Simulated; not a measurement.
# Ir6Sn5B2, a composed functional +U: a self-consistent calculation at fixed positions

Program: an electronic-structure code (development build), plane waves with its own PAW datasets. The cell is disordered. It was generated, and needn't be a real material.

## Input

Lengths are in Å, energies in eV and positions fractional. Keys for the starting density, mixing and convergence are left out.

```yaml
crystal:
  lattice:
    - [5.684109, 1.575185, -0.73078]
    - [0.427667, 6.184203, 1.311374]
    - [-0.698271, 0.084836, 6.859253]
  atoms:
    - { symbol: Ir, position: [0.020888, 0.898116, 0.496376] }
    - { symbol: Ir, position: [0.35617, 0.739234, 0.297211] }
    - { symbol: Ir, position: [0.661183, 0.348224, 0.197154] }
    - { symbol: Ir, position: [0.693851, 0.598526, 0.682241] }
    - { symbol: Ir, position: [0.068529, 0.322026, 0.484306] }
    - { symbol: Ir, position: [0.675593, 0.925025, 0.151609] }
    - { symbol: Sn, position: [0.165635, 0.374606, 0.110506] }
    - { symbol: Sn, position: [0.295052, 0.712769, 0.903386] }
    - { symbol: Sn, position: [0.517017, 0.067791, 0.459887] }
    - { symbol: Sn, position: [0.865633, 0.062546, 0.795479] }
    - { symbol: Sn, position: [0.428132, 0.328617, 0.794314] }
    - { symbol: B, position: [0.540784, 0.92022, 0.806738] }
    - { symbol: B, position: [0.252446, 0.078115, 0.949251] }
kpoints:
  mp_grid: { grid: [4, 3, 3], shift: [0.5, 0.5, 0.0] }
magnetization:
  spin_polarized: false
scf:
  occupations: { method: fermi_dirac }
  lower_state_search: "off"
hamiltonian:
  pseudopotentials: { kind: paw }
  xc:
    exchange: { pbe: { weight: 1.0, kappa: 1.167, mu: 0.1664 } }
    correlation: { pbe: { weight: 1.0, beta: 0.0433 } }
  hubbard:
    projectors: all-electron-ortho-atomic
    sites: [{ species: Ir, l: d, u_eff: 0.9 }]
basis:
  ecutwfc: 420
```

## Result

- Free energy: -101508.5228 eV per cell, -7808.3479 eV per atom (its zero depends on the PAW datasets)
- Energy extrapolated to zero smearing: -101508.3519 eV per cell
- Valence electrons: 178
- k-points at the start of the run: 18
- Spin: not polarised

Electrons near each atom are the smooth valence density's integral over a sphere (radii in Å: Ir 1.40, Sn 1.40, B 1.15). The spheres may overlap, only waves up to 11 Å⁻¹ are summed, and the values aren't ionic charges.

| Atom | Electrons |
|---|---|
| Ir 1 | 15.88 |
| Ir 2 | 15.81 |
| Ir 3 | 15.93 |
| Ir 4 | 15.77 |
| Ir 5 | 15.84 |
| Ir 6 | 15.93 |
| Sn 7 | 12.40 |
| Sn 8 | 12.71 |
| Sn 9 | 12.59 |
| Sn 10 | 12.57 |
| Sn 11 | 12.61 |
| B 12 | 2.76 |
| B 13 | 2.73 |

Eigenvalues of the Hubbard occupation matrices (for one spin):

- Ir 1 5d: 0.73 0.77 0.82 0.85 0.88
- Ir 2 5d: 0.73 0.75 0.84 0.87 0.87
- Ir 3 5d: 0.76 0.79 0.81 0.86 0.88
- Ir 4 5d: 0.70 0.76 0.82 0.88 0.91
- Ir 5 5d: 0.74 0.76 0.80 0.88 0.90
- Ir 6 5d: 0.72 0.76 0.77 0.87 0.90

Long-wave Fourier components of the smooth valence density, as its integral over the cell times exp(-iG·r), in electrons:

| h k l | d, Å | Re | Im |
|---|---|---|---|
| 0 0 1 | 6.432 | -9.46 | -6.43 |
| 0 1 0 | 5.779 | 6.13 | -3.21 |
| 1 0 0 | 5.415 | -14.4 | 1.35 |
| 0 1 1 | 5.115 | -9.92 | -3.85 |
| 1 1 0 | 4.935 | 9.85 | 5.41 |
| 1 0 -1 | 4.931 | -12.1 | -8.92 |
| 1 1 -1 | 3.954 | 6.26 | 6.30 |
| 1 1 1 | 3.878 | 4.66 | 16.7 |
| 0 1 -1 | 3.779 | -8.20 | 2.55 |
| 1 0 1 | 3.641 | -18.0 | 4.82 |
| 1 -1 -1 | 3.577 | -16.1 | -12.6 |
| 1 -1 0 | 3.389 | 0.35 | 18.5 |
| 0 1 2 | 3.247 | 7.14 | 8.15 |
| 1 0 -2 | 3.219 | 2.43 | -19.5 |

This state isn't known to be the ground state.
